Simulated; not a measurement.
# Si2SeK2Pb2, PBE: a self-consistent calculation at fixed positions

Program: an electronic-structure code (development build), plane waves with its own PAW datasets. The cell is a crystal's, with a point defect. It was generated, and needn't be a real material.

## Input

Lengths are in Å, energies in eV and positions fractional. Keys for the starting density, mixing and convergence are left out.

```yaml
crystal:
  lattice:
    - [2.965641, 5.108758, 0.017561]
    - [-2.960862, 5.105999, -0.028277]
    - [0.061796, -0.008341, 7.967726]
  atoms:
    - { symbol: Si, position: [0.977794, 0.004498, 0.265448] }
    - { symbol: Si, position: [0.065076, 0.984561, 0.704527] }
    - { symbol: Se, position: [0.017285, 0.012574, 0.489383] }
    - { symbol: K, position: [0.354838, 0.307288, 0.498567] }
    - { symbol: K, position: [0.682938, 0.661941, 0.492674] }
    - { symbol: Pb, position: [0.305847, 0.327272, 0.989951] }
    - { symbol: Pb, position: [0.699975, 0.626288, 0.984983] }
kpoints:
  mp_grid: { grid: [4, 4, 3], shift: [0.5, 0.5, 0.5] }
magnetization:
  spin_polarized: false
scf:
  occupations: { method: fermi_dirac }
  lower_state_search: "off"
hamiltonian:
  pseudopotentials: { kind: paw }
  xc: pbe
basis:
  ecutwfc: 420
```

## Result

- Free energy: -33619.7463 eV per cell, -4802.8209 eV per atom (its zero depends on the PAW datasets)
- Energy extrapolated to zero smearing: -33619.6721 eV per cell
- Valence electrons: 70
- k-points at the start of the run: 24
- Spin: not polarised

Electrons near each atom are the smooth valence density's integral over a sphere (radii in Å: Si 1.40, Se 1.40, K 1.40, Pb 1.40). The spheres may overlap, only waves up to 11 Å⁻¹ are summed, and the values aren't ionic charges.

| Atom | Electrons |
|---|---|
| Si 1 | 4.17 |
| Si 2 | 4.62 |
| Se 3 | 16.22 |
| K 4 | 7.84 |
| K 5 | 7.83 |
| Pb 6 | 11.88 |
| Pb 7 | 11.88 |

Long-wave Fourier components of the smooth valence density, as its integral over the cell times exp(-iG·r), in electrons:

| h k l | d, Å | Re | Im |
|---|---|---|---|
| 0 0 1 | 7.967 | -6.89 | 0.44 |
| 1 0 0 | 5.128 | 4.53 | -1.20 |
| 0 1 0 | 5.124 | 0.19 | -3.38 |
| 1 1 0 | 5.107 | -1.19 | -4.52 |
| 0 1 -1 | 4.338 | -19.6 | 1.54 |
| 1 0 1 | 4.336 | -12.7 | -0.49 |
| 1 1 -1 | 4.304 | -18.8 | 2.72 |
| 1 1 1 | 4.296 | -16.9 | -0.64 |
| 1 0 -1 | 4.288 | -14.7 | 2.40 |
| 0 1 1 | 4.281 | -20.0 | -1.91 |
| 0 0 2 | 3.983 | 39.6 | 4.60 |
| 0 1 -2 | 3.167 | -4.49 | -2.07 |
| 1 0 2 | 3.165 | -2.62 | -0.28 |
| 1 1 -2 | 3.144 | -6.46 | -2.24 |

This state isn't known to be the ground state.
